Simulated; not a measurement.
# CaNiO3, HSE06: a self-consistent calculation at fixed positions

Program: an electronic-structure code (development build), plane waves with its own PAW datasets. The cell is a known structure type with other elements put in, at an estimated volume. It was generated, and needn't be a real material.

## Input

Lengths are in Å, energies in eV and positions fractional. Keys for the starting density, mixing and convergence are left out.

```yaml
crystal:
  lattice:
    - [3.74088723, 0.0, 0.0]
    - [0.0, 3.74088723, 0.0]
    - [0.0, 0.0, 3.78841615]
  atoms:
    - { symbol: Ca, position: [0.0, 0.0, 0.0], spin: 0.0 }
    - { symbol: Ni, position: [0.5, 0.5, 0.476], spin: 2.0 }
    - { symbol: O, position: [0.5, 0.5, 0.043], spin: 0.0 }
    - { symbol: O, position: [0.0, 0.5, 0.533], spin: 0.0 }
    - { symbol: O, position: [0.5, 0.0, 0.533], spin: 0.0 }
kpoints:
  mp_grid: { grid: [5, 5, 5], shift: [0, 0, 0] }
magnetization:
  spin_polarized: true
scf:
  occupations: { method: cold, width: 0.0743 }
hamiltonian:
  pseudopotentials: { kind: paw }
  xc: hse06
basis:
  ecutwfc: 420
```

## Result

- Free energy: -9356.4688 eV per cell, -1871.2938 eV per atom (its zero depends on the PAW datasets)
- Energy extrapolated to zero smearing: -9356.4693 eV per cell
- Valence electrons: 46
- k-points at the start of the run: 18
- Spin: collinear
- Total spin moment of the cell: about 0.0 μB

Electrons near each atom are the smooth valence density's integral over a sphere (radii in Å: Ca 1.40, Ni 1.38, O 0.95). The spheres may overlap, only waves up to 11 Å⁻¹ are summed, and the values aren't ionic charges. The spin moments are the program's own, from other spheres that don't overlap.

| Atom | Electrons | Spin moment, μB |
|---|---|---|
| Ca 1 | 8.36 | 0.01 |
| Ni 2 | 19.26 | 0.65 |
| O 3 | 5.79 | -0.17 |
| O 4 | 5.67 | -0.26 |
| O 5 | 5.67 | -0.26 |

Long-wave Fourier components of the smooth valence density, as its integral over the cell times exp(-iG·r), in electrons:

| h k l | d, Å | Re | Im |
|---|---|---|---|
| 0 0 1 | 3.788 | -12.8 | -1.47 |
| 0 1 0 | 3.741 | -13.0 | 0.00 |
| 1 0 0 | 3.741 | -13.0 | 0.00 |
| 0 1 1 | 2.662 | 13.4 | 3.05 |
| 0 1 -1 | 2.662 | 13.4 | -3.05 |
| 1 0 1 | 2.662 | 13.4 | 3.05 |
| 1 0 -1 | 2.662 | 13.4 | -3.05 |
| 1 1 0 | 2.645 | 13.4 | 0.00 |
| 1 -1 0 | 2.645 | 13.4 | 0.00 |
| 1 1 1 | 2.169 | 2.83 | -3.99 |
| 1 1 -1 | 2.169 | 2.83 | 3.99 |
| 1 -1 1 | 2.169 | 2.83 | -3.99 |
| 1 -1 -1 | 2.169 | 2.83 | 3.99 |
| 0 0 2 | 1.894 | 20.3 | -0.72 |

This state isn't known to be the ground state.
